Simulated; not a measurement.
# Cl6Cs2Ag2, Hartree-Fock: a self-consistent calculation at fixed positions

Program: an electronic-structure code (development build), plane waves with its own PAW datasets. The cell is strained, with displaced atoms. It was generated, and needn't be a real material.

## Input

Lengths are in Å, energies in eV and positions fractional. Keys for the starting density, mixing and convergence are left out.

```yaml
crystal:
  lattice:
    - [-0.027795, 7.134233, -0.081315]
    - [7.286482, -0.027795, 0.218251]
    - [3.465798, 3.614152, -5.436988]
  atoms:
    - { symbol: Cl, position: [0.223858, 0.195306, 0.967712] }
    - { symbol: Cl, position: [0.217288, 0.773968, 0.013139] }
    - { symbol: Cl, position: [0.812828, 0.786098, 0.951411] }
    - { symbol: Cl, position: [0.753217, 0.193746, 0.036494] }
    - { symbol: Cs, position: [0.741163, 0.235248, 0.500564] }
    - { symbol: Cs, position: [0.251555, 0.740223, 0.534726] }
    - { symbol: Ag, position: [0.498512, 0.52619, 0.943901] }
    - { symbol: Ag, position: [0.017493, 0.014416, 0.982026] }
    - { symbol: Cl, position: [0.253118, 0.271286, 0.450489] }
    - { symbol: Cl, position: [0.727917, 0.67962, 0.57507] }
kpoints:
  mp_grid: { grid: [2, 2, 2], shift: [0, 0, 0] }
magnetization:
  spin_polarized: false
scf:
  occupations: { method: methfessel_paxton, width: 0.0191 }
hamiltonian:
  pseudopotentials: { kind: paw }
  xc: hf
basis:
  ecutwfc: 420
```

## Result

The hybrid ran on the mesh above. Its free energy and density were then corrected to a 3×3×4 mesh, by adding the change that a PBE run showed between the two meshes.

- Free energy: -32675.2628 eV per cell, -3267.5263 eV per atom (its zero depends on the PAW datasets)
- Valence electrons: 98
- k-points at the start of the run: 8
- Spin: not polarised

Electrons near each atom are the smooth valence density's integral over a sphere (radii in Å: Cl 1.28, Cs 1.40, Ag 1.40). The spheres may overlap, only waves up to 11 Å⁻¹ are summed, and the values aren't ionic charges.

| Atom | Electrons |
|---|---|
| Cl 1 | 6.77 |
| Cl 2 | 6.32 |
| Cl 3 | 6.30 |
| Cl 4 | 6.30 |
| Cs 5 | 6.67 |
| Cs 6 | 6.67 |
| Ag 7 | 18.28 |
| Ag 8 | 18.73 |
| Cl 9 | 6.26 |
| Cl 10 | 6.55 |

Long-wave Fourier components of the smooth valence density, as its integral over the cell times exp(-iG·r), in electrons:

| h k l | d, Å | Re | Im |
|---|---|---|---|
| 0 1 0 | 6.241 | 3.13 | 1.31 |
| 1 0 1 | 6.045 | 3.88 | -5.60 |
| 1 0 0 | 5.924 | 2.94 | -2.19 |
| 0 1 1 | 5.908 | 1.99 | -1.96 |
| 0 0 1 | 5.497 | 31.1 | 10.9 |
| 1 -1 0 | 5.111 | 31.8 | 0.26 |
| 1 1 1 | 5.077 | 33.0 | 1.96 |
| 1 -1 1 | 3.856 | 28.8 | 10.7 |
| 1 1 0 | 3.778 | 29.5 | -3.92 |
| 1 1 2 | 3.683 | 27.5 | 1.87 |
| 1 -1 -1 | 3.640 | 26.8 | -8.69 |
| 0 2 1 | 3.638 | 29.7 | -1.40 |
| 2 0 1 | 3.566 | 27.4 | 3.06 |
| 0 1 -1 | 3.354 | 12.2 | 5.63 |

This state isn't known to be the ground state.
